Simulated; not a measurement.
# Ba2Ag2Tl2, r2SCAN: a self-consistent calculation at fixed positions

Program: an electronic-structure code (development build), plane waves with its own PAW datasets. The cell is a known structure type with other elements put in, then strained and with its atoms displaced. It was generated, and needn't be a real material.

## Input

Lengths are in Å, energies in eV and positions fractional. Keys for the starting density, mixing and convergence are left out.

```yaml
crystal:
  lattice:
    - [4.99969, 0.006599, -0.025347]
    - [-2.49413, 4.349791, -0.035482]
    - [-0.046799, -0.102666, 9.058583]
  atoms:
    - { symbol: Ba, position: [0.026277, 0.036662, 0.999407] }
    - { symbol: Ba, position: [0.035431, 0.049345, 0.49218] }
    - { symbol: Ag, position: [0.335694, 0.656171, 0.240201] }
    - { symbol: Ag, position: [0.666126, 0.320364, 0.733934] }
    - { symbol: Tl, position: [0.327519, 0.704991, 0.746804] }
    - { symbol: Tl, position: [0.676725, 0.338544, 0.231703] }
kpoints:
  mp_grid: { grid: [4, 4, 2], shift: [0.0, 0.0, 0.0] }
magnetization:
  spin_polarized: false
scf:
  occupations: { method: fermi_dirac, width: 0.1213 }
  lower_state_search: "off"
hamiltonian:
  pseudopotentials: { kind: paw }
  xc: r2scan
basis:
  ecutwfc: 500
```

## Result

- Free energy: -50055.9387 eV per cell, -8342.6565 eV per atom (its zero depends on the PAW datasets)
- Energy extrapolated to zero smearing: -50055.8233 eV per cell
- Valence electrons: 84
- k-points at the start of the run: 20
- Spin: not polarised

Electrons near each atom are the smooth valence density's integral over a sphere (radii in Å: Ba 1.40, Ag 1.40, Tl 1.40). The spheres may overlap, only waves up to 11 Å⁻¹ are summed, and the values aren't ionic charges.

| Atom | Electrons |
|---|---|
| Ba 1 | 7.34 |
| Ba 2 | 7.33 |
| Ag 3 | 18.06 |
| Ag 4 | 18.07 |
| Tl 5 | 11.37 |
| Tl 6 | 11.37 |

Long-wave Fourier components of the smooth valence density, as its integral over the cell times exp(-iG·r), in electrons:

| h k l | d, Å | Re | Im |
|---|---|---|---|
| 0 0 1 | 9.056 | 0.45 | -0.38 |
| 0 0 2 | 4.528 | -38.5 | -7.08 |
| 0 1 0 | 4.352 | -12.0 | -3.12 |
| 1 0 0 | 4.340 | -13.3 | -1.97 |
| 1 -1 0 | 4.331 | -15.9 | 0.64 |
| 0 1 -1 | 3.958 | -9.94 | -2.41 |
| 1 0 -1 | 3.945 | 9.89 | -0.45 |
| 1 -1 1 | 3.910 | 12.1 | -2.97 |
| 1 -1 -1 | 3.904 | -11.9 | 4.90 |
| 0 1 1 | 3.889 | 9.46 | 5.31 |
| 1 0 1 | 3.884 | -9.93 | -1.03 |
| 0 1 -2 | 3.174 | 27.8 | -5.49 |
| 1 0 -2 | 3.165 | 24.8 | -4.67 |
| 1 -1 2 | 3.133 | 27.0 | 3.97 |

This state isn't known to be the ground state.
